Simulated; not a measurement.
# C2SH6, r2SCAN: a self-consistent calculation at fixed positions

Program: an electronic-structure code (development build), plane waves with its own PAW datasets. The system is an isolated atom, molecule or cluster in a periodic box.

## Input

Lengths are in Å, energies in eV and positions fractional. Keys for the starting density, mixing and convergence are left out.

```yaml
crystal:
  lattice:
    - [10.2631, 0.0, 0.0]
    - [0.0, 12.874728, 0.0]
    - [0.0, 0.0, 10.370192]
  atoms:
    - { symbol: C, position: [0.499001638, 0.39853441, 0.484238338] }
    - { symbol: S, position: [0.412122176, 0.489669596, 0.591526647] }
    - { symbol: C, position: [0.486254685, 0.603152914, 0.519484579] }
    - { symbol: H, position: [0.587877824, 0.438891255, 0.444545913] }
    - { symbol: H, position: [0.445211294, 0.372497902, 0.407866223] }
    - { symbol: H, position: [0.526724957, 0.328523545, 0.542886526] }
    - { symbol: H, position: [0.456391224, 0.671476455, 0.592133777] }
    - { symbol: H, position: [0.428082322, 0.618041285, 0.428425416] }
    - { symbol: H, position: [0.580799085, 0.601419703, 0.513579282] }
kpoints:
  mp_grid: { grid: [1, 1, 1], shift: [0.0, 0.0, 0.0] }
magnetization:
  spin_polarized: false
scf:
  occupations: { method: gaussian, width: 0.0958 }
  lower_state_search: "off"
hamiltonian:
  pseudopotentials: { kind: paw }
  xc: r2scan
basis:
  ecutwfc: 500
```

## Result

- Free energy: -1505.1992 eV per cell, -167.2444 eV per atom (its zero depends on the PAW datasets)
- Energy extrapolated to zero smearing: -1505.1992 eV per cell
- Valence electrons: 20
- k-points at the start of the run: 1
- Spin: not polarised

Electrons near each atom are the smooth valence density's integral over a sphere (radii in Å: C 1.06, S 1.32, H 0.66). The spheres may overlap, only waves up to 11 Å⁻¹ are summed, and the values aren't ionic charges.

| Atom | Electrons |
|---|---|
| C 1 | 4.48 |
| S 2 | 5.66 |
| C 3 | 4.49 |
| H 4 | 0.83 |
| H 5 | 0.97 |
| H 6 | 0.84 |
| H 7 | 0.76 |
| H 8 | 0.83 |
| H 9 | 1.04 |

Long-wave Fourier components of the smooth valence density, as its integral over the cell times exp(-iG·r), in electrons:

| h k l | d, Å | Re | Im |
|---|---|---|---|
| 0 1 0 | 12.875 | -16.0 | -0.19 |
| 0 0 1 | 10.370 | -17.5 | 2.83 |
| 1 0 0 | 10.263 | -17.6 | -3.23 |
| 0 1 1 | 8.076 | 13.2 | -2.42 |
| 0 1 -1 | 8.076 | 14.7 | 2.71 |
| 1 1 0 | 8.025 | 14.3 | 3.08 |
| 1 -1 0 | 8.025 | 13.7 | 2.73 |
| 1 0 1 | 7.295 | 17.0 | 0.24 |
| 1 0 -1 | 7.295 | 14.1 | 4.74 |
| 0 2 0 | 6.437 | 7.09 | 0.47 |
| 1 1 1 | 6.347 | -13.2 | -0.37 |
| 1 1 -1 | 6.347 | -11.9 | -4.38 |
| 1 -1 1 | 6.347 | -14.1 | -0.07 |
| 1 -1 -1 | 6.347 | -9.80 | -4.10 |

This state isn't known to be the ground state.
